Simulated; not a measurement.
# O3PbTi, a composed functional: a self-consistent calculation at fixed positions

Program: an electronic-structure code (development build), plane waves with its own PAW datasets. The cell is strained, with displaced atoms. It was generated, and needn't be a real material.

## Input

Lengths are in Å, energies in eV and positions fractional. Keys for the starting density, mixing and convergence are left out.

```yaml
crystal:
  lattice:
    - [4.00836333, -0.00023584, 0.00453387]
    - [-0.00023584, 3.95405135, -0.02083688]
    - [0.00480203, -0.0220693, 4.18287936]
  atoms:
    - { symbol: O, position: [0.4811339, 0.99336951, 0.61961468] }
    - { symbol: O, position: [0.99729858, 0.50763556, 0.63330404] }
    - { symbol: O, position: [0.4900093, 0.49512822, 0.12254412] }
    - { symbol: Pb, position: [0.99911202, 0.98746892, 0.02193437] }
    - { symbol: Ti, position: [0.50090173, 0.50042758, 0.53853096], spin: 1.0 }
kpoints:
  mp_grid: { grid: [3, 3, 3], shift: [0, 0, 0] }
magnetization:
  spin_polarized: true
scf:
  occupations: { method: fermi_dirac }
hamiltonian:
  pseudopotentials: { kind: paw }
  xc:
    exchange: hjs_pbesol
    correlation: pbesol
    exx: { coeff: 0.158, omega: 0.159 }
basis:
  ecutwfc: 420
```

## Result

The hybrid ran on the mesh above. Its free energy and density were then corrected to a 5×5×4 mesh, by adding the change that a PBEsol run showed between the two meshes.

- Free energy: -15950.0621 eV per cell, -3190.0124 eV per atom (its zero depends on the PAW datasets)
- Valence electrons: 44
- k-points at the start of the run: 14
- Spin: collinear, with every site's spin moment under 0.01 μB

Electrons near each atom are the smooth valence density's integral over a sphere (radii in Å: O 0.95, Pb 1.40, Ti 1.40). The spheres may overlap, only waves up to 11 Å⁻¹ are summed, and the values aren't ionic charges.

| Atom | Electrons |
|---|---|
| O 1 | 5.68 |
| O 2 | 5.67 |
| O 3 | 5.70 |
| Pb 4 | 11.77 |
| Ti 5 | 11.84 |

Long-wave Fourier components of the smooth valence density, as the integral over the cell of the density times exp(-iG·r), in electrons:

| h k l | d, Å | Re | Im |
|---|---|---|---|
| 0 0 1 | 4.183 | -2.55 | 4.56 |
| 1 0 0 | 4.008 | -4.26 | -0.74 |
| 0 1 0 | 3.954 | -4.33 | 1.06 |
| 1 0 1 | 2.897 | 11.0 | 0.85 |
| 1 0 -1 | 2.891 | 10.8 | -0.56 |
| 0 1 -1 | 2.889 | 10.7 | -0.01 |
| 0 1 1 | 2.858 | 9.94 | 0.31 |
| 1 -1 0 | 2.815 | 9.38 | -0.99 |
| 1 1 0 | 2.815 | 9.39 | 0.36 |
| 1 -1 1 | 2.345 | 8.08 | -7.17 |
| 1 1 -1 | 2.342 | 6.98 | 8.30 |
| 1 1 1 | 2.329 | 8.19 | -6.05 |
| 1 -1 -1 | 2.326 | 7.18 | 7.24 |
| 0 0 2 | 2.091 | 8.83 | -13.2 |

This state isn't known to be the ground state. A hybrid can settle in a wrong state on a partly filled d or f shell, so these values are doubtful.
